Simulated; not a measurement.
# Cr2F10Ca2, a composed functional: a self-consistent calculation at fixed positions

Program: an electronic-structure code (development build), plane waves with its own PAW datasets. The cell matches entry 1525475 of the Crystallography Open Database, at 1.021 times its volume per atom.

## Input

Lengths are in Å, energies in eV and positions fractional. Keys for the starting density, mixing and convergence are left out.

```yaml
crystal:
  lattice:
    - [4.533169, 3.258042, 0.0]
    - [4.533169, -3.258042, 0.0]
    - [3.306883, 0.0, -6.825418]
  atoms:
    - { symbol: Cr, position: [0.0, 0.0, 0.0] }
    - { symbol: Cr, position: [0.0, 0.0, 0.5] }
    - { symbol: F, position: [0.7497, 0.7957, 0.1174] }
    - { symbol: F, position: [0.2043, 0.2503, 0.3826] }
    - { symbol: F, position: [0.2503, 0.2043, 0.8826] }
    - { symbol: F, position: [0.7957, 0.7497, 0.6174] }
    - { symbol: Ca, position: [0.5426, 0.4574, 0.75] }
    - { symbol: Ca, position: [0.4574, 0.5426, 0.25] }
    - { symbol: F, position: [0.7163, 0.3031, 0.0291] }
    - { symbol: F, position: [0.6969, 0.2837, 0.4709] }
    - { symbol: F, position: [0.2837, 0.6969, 0.9709] }
    - { symbol: F, position: [0.3031, 0.7163, 0.5291] }
    - { symbol: F, position: [0.9279, 0.0721, 0.75] }
    - { symbol: F, position: [0.0721, 0.9279, 0.25] }
kpoints:
  mp_grid: { grid: [4, 4, 3], shift: [0.5, 0.5, 0.0] }
magnetization:
  spin_polarized: false
scf:
  occupations: { method: fermi_dirac }
  lower_state_search: "off"
hamiltonian:
  pseudopotentials: { kind: paw }
  xc: { exchange: rpbe, correlation: pbe }
basis:
  ecutwfc: 420
```

## Result

- Free energy: -18524.8094 eV per cell, -1323.2007 eV per atom (its zero depends on the PAW datasets)
- Energy extrapolated to zero smearing: -18524.4759 eV per cell
- Valence electrons: 118
- k-points at the start of the run: 16
- Spin: not polarised

Electrons near each atom are the smooth valence density's integral over a sphere (radii in Å: Cr 1.40, F 0.96, Ca 1.40). The spheres may overlap, only waves up to 11 Å⁻¹ are summed, and the values aren't ionic charges.

| Atom | Electrons |
|---|---|
| Cr 1 | 14.31 |
| Cr 2 | 14.31 |
| F 3 | 6.75 |
| F 4 | 6.75 |
| F 5 | 6.75 |
| F 6 | 6.75 |
| Ca 7 | 8.49 |
| Ca 8 | 8.49 |
| F 9 | 6.75 |
| F 10 | 6.75 |
| F 11 | 6.75 |
| F 12 | 6.75 |
| F 13 | 6.76 |
| F 14 | 6.76 |

Long-wave Fourier components of the smooth valence density, as its integral over the cell times exp(-iG·r), in electrons:

| h k l | d, Å | Re | Im |
|---|---|---|---|
| 0 1 0 | 5.092 | 16.8 | 0.00 |
| 1 0 0 | 5.092 | 16.8 | 0.00 |
| 0 1 1 | 4.747 | 5.87 | 0.00 |
| 1 0 1 | 4.747 | -5.87 | 0.00 |
| 1 1 0 | 4.080 | 48.3 | 0.00 |
| 0 1 -1 | 3.635 | -2.97 | 0.00 |
| 1 0 -1 | 3.635 | 2.97 | 0.00 |
| 1 1 2 | 3.465 | 21.1 | 0.00 |
| 0 0 2 | 3.413 | 19.9 | 0.00 |
| 0 1 2 | 3.277 | 37.8 | 0.00 |
| 1 0 2 | 3.277 | 37.8 | 0.00 |
| 1 -1 0 | 3.258 | 39.0 | 0.00 |
| 1 -1 1 | 2.940 | -0.76 | 0.00 |
| 1 -1 -1 | 2.940 | 0.76 | 0.00 |

This state isn't known to be the ground state.
